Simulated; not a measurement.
# Ti12O24, LDA +U: a self-consistent calculation at fixed positions

Program: an electronic-structure code (development build), plane waves with its own PAW datasets. The cell is a crystal's, with a point defect. It was generated, and needn't be a real material.

## Input

Lengths are in Å, energies in eV and positions fractional. Keys for the starting density, mixing and convergence are left out.

```yaml
crystal:
  lattice:
    - [4.61638827, 4.61638827, 0.0]
    - [-4.61638827, 4.61638827, 0.0]
    - [0.0, 0.0, 8.93271131]
  atoms:
    - { symbol: Ti, position: [0.0, 0.0, 0.0], spin: 1.0 }
    - { symbol: Ti, position: [0.0, 0.0, 0.333333333] }
    - { symbol: Ti, position: [0.0, 0.0, 0.666666667] }
    - { symbol: Ti, position: [0.5, 0.5, 0.0] }
    - { symbol: Ti, position: [0.5, 0.5, 0.333333333] }
    - { symbol: Ti, position: [0.5, 0.5, 0.666666667] }
    - { symbol: Ti, position: [0.5, 0.0, 0.166666667] }
    - { symbol: Ti, position: [0.5, 0.0, 0.5] }
    - { symbol: Ti, position: [0.5, 0.0, 0.833333333] }
    - { symbol: Ti, position: [0.0, 0.5, 0.166666667] }
    - { symbol: Ti, position: [0.0, 0.5, 0.5] }
    - { symbol: Ti, position: [0.0, 0.5, 0.833333333] }
    - { symbol: O, position: [0.322726824, 0.0, 0.0] }
    - { symbol: O, position: [0.304, 0.0, 0.333333333] }
    - { symbol: O, position: [0.304, 0.0, 0.666666667] }
    - { symbol: O, position: [0.804, 0.5, 0.0] }
    - { symbol: O, position: [0.804, 0.5, 0.333333333] }
    - { symbol: O, position: [0.804, 0.5, 0.666666667] }
    - { symbol: O, position: [0.677273176, 0.0, 0.0] }
    - { symbol: O, position: [0.696, 0.0, 0.333333333] }
    - { symbol: O, position: [0.696, 0.0, 0.666666667] }
    - { symbol: O, position: [0.196, 0.5, 0.0] }
    - { symbol: O, position: [0.196, 0.5, 0.333333333] }
    - { symbol: O, position: [0.196, 0.5, 0.666666667] }
    - { symbol: O, position: [0.5, 0.696, 0.166666667] }
    - { symbol: O, position: [0.5, 0.696, 0.5] }
    - { symbol: O, position: [0.5, 0.696, 0.833333333] }
    - { symbol: O, position: [0.0, 0.208206469, 0.177046317] }
    - { symbol: O, position: [0.0, 0.196, 0.5] }
    - { symbol: O, position: [0.0, 0.208206469, 0.822953683] }
    - { symbol: O, position: [0.5, 0.304, 0.166666667] }
    - { symbol: O, position: [0.5, 0.304, 0.5] }
    - { symbol: O, position: [0.5, 0.304, 0.833333333] }
    - { symbol: O, position: [0.0, 0.791793531, 0.177046317] }
    - { symbol: O, position: [0.0, 0.804, 0.5] }
    - { symbol: O, position: [0.0, 0.791793531, 0.822953683] }
kpoints:
  mp_grid: { grid: [3, 3, 2], shift: [0.5, 0.5, 0.0] }
magnetization:
  spin_polarized: true
scf:
  occupations: { method: fermi_dirac }
hamiltonian:
  pseudopotentials: { kind: paw }
  xc: lda
  hubbard:
    projectors: all-electron-ortho-atomic
    sites: [{ species: Ti, l: d, u_eff: 4.24 }]
basis:
  ecutwfc: 420
total_charge: -1
```

## Result

- Free energy: -42728.0636 eV per cell, -1186.8907 eV per atom (its zero depends on the PAW datasets)
- Energy extrapolated to zero smearing: -42728.0628 eV per cell
- Valence electrons: 289
- k-points at the start of the run: 8
- Spin: collinear

Electrons near each atom are the smooth valence density's integral over a sphere (radii in Å: Ti 1.40, O 0.95). The spheres may overlap, only waves up to 11 Å⁻¹ are summed, and the values aren't ionic charges. The spin moments are the program's own, from other spheres that don't overlap.

| Atom | Electrons | Spin moment, μB |
|---|---|---|
| Ti 1 | 11.17 | 0.71 |
| Ti 2 | 11.86 | 0.01 |
| Ti 3 | 11.86 | 0.01 |
| Ti 4 | 11.80 | 0.00 |
| Ti 5 | 11.80 | 0.00 |
| Ti 6 | 11.80 | 0.00 |
| Ti 7 | 12.06 | 0.00 |
| Ti 8 | 11.80 | 0.00 |
| Ti 9 | 12.06 | 0.00 |
| Ti 10 | 12.04 | 0.01 |
| Ti 11 | 11.80 | 0.00 |
| Ti 12 | 12.04 | 0.01 |
| O 13 | 5.80 | -0.01 |
| O 14 | 5.77 | 0.00 |
| O 15 | 5.77 | 0.00 |
| O 16 | 5.77 | 0.00 |
| O 17 | 5.77 | 0.00 |
| O 18 | 5.77 | 0.00 |
| O 19 | 5.80 | -0.01 |
| O 20 | 5.77 | 0.00 |
| O 21 | 5.77 | 0.00 |
| O 22 | 5.77 | 0.00 |
| O 23 | 5.77 | 0.00 |
| O 24 | 5.77 | 0.00 |
| O 25 | 5.77 | 0.00 |
| O 26 | 5.77 | 0.00 |
| O 27 | 5.77 | 0.00 |
| O 28 | 5.77 | 0.00 |
| O 29 | 5.77 | 0.00 |
| O 30 | 5.77 | 0.00 |
| O 31 | 5.77 | 0.00 |
| O 32 | 5.77 | 0.00 |
| O 33 | 5.77 | 0.00 |
| O 34 | 5.77 | 0.00 |
| O 35 | 5.77 | 0.00 |
| O 36 | 5.77 | 0.00 |

Long-wave Fourier components of the smooth valence density, as its integral over the cell times exp(-iG·r), in electrons:

| h k l | d, Å | Re | Im |
|---|---|---|---|
| 0 0 1 | 8.933 | -1.31 | 0.00 |
| 0 1 0 | 6.529 | -1.63 | 0.00 |
| 1 0 0 | 6.529 | -1.07 | 0.00 |
| 0 1 1 | 5.271 | -1.10 | 0.00 |
| 0 1 -1 | 5.271 | -1.10 | 0.00 |
| 1 0 1 | 5.271 | -2.40 | 0.00 |
| 1 0 -1 | 5.271 | -2.40 | 0.00 |
| 1 1 0 | 4.616 | -2.69 | 0.00 |
| 1 -1 0 | 4.616 | -2.69 | 0.00 |
| 0 0 2 | 4.466 | -2.31 | 0.00 |
| 1 1 1 | 4.101 | -2.15 | 0.00 |
| 1 1 -1 | 4.101 | -2.15 | 0.00 |
| 1 -1 1 | 4.101 | -2.15 | 0.00 |
| 1 -1 -1 | 4.101 | -2.15 | 0.00 |

This state isn't known to be the ground state.
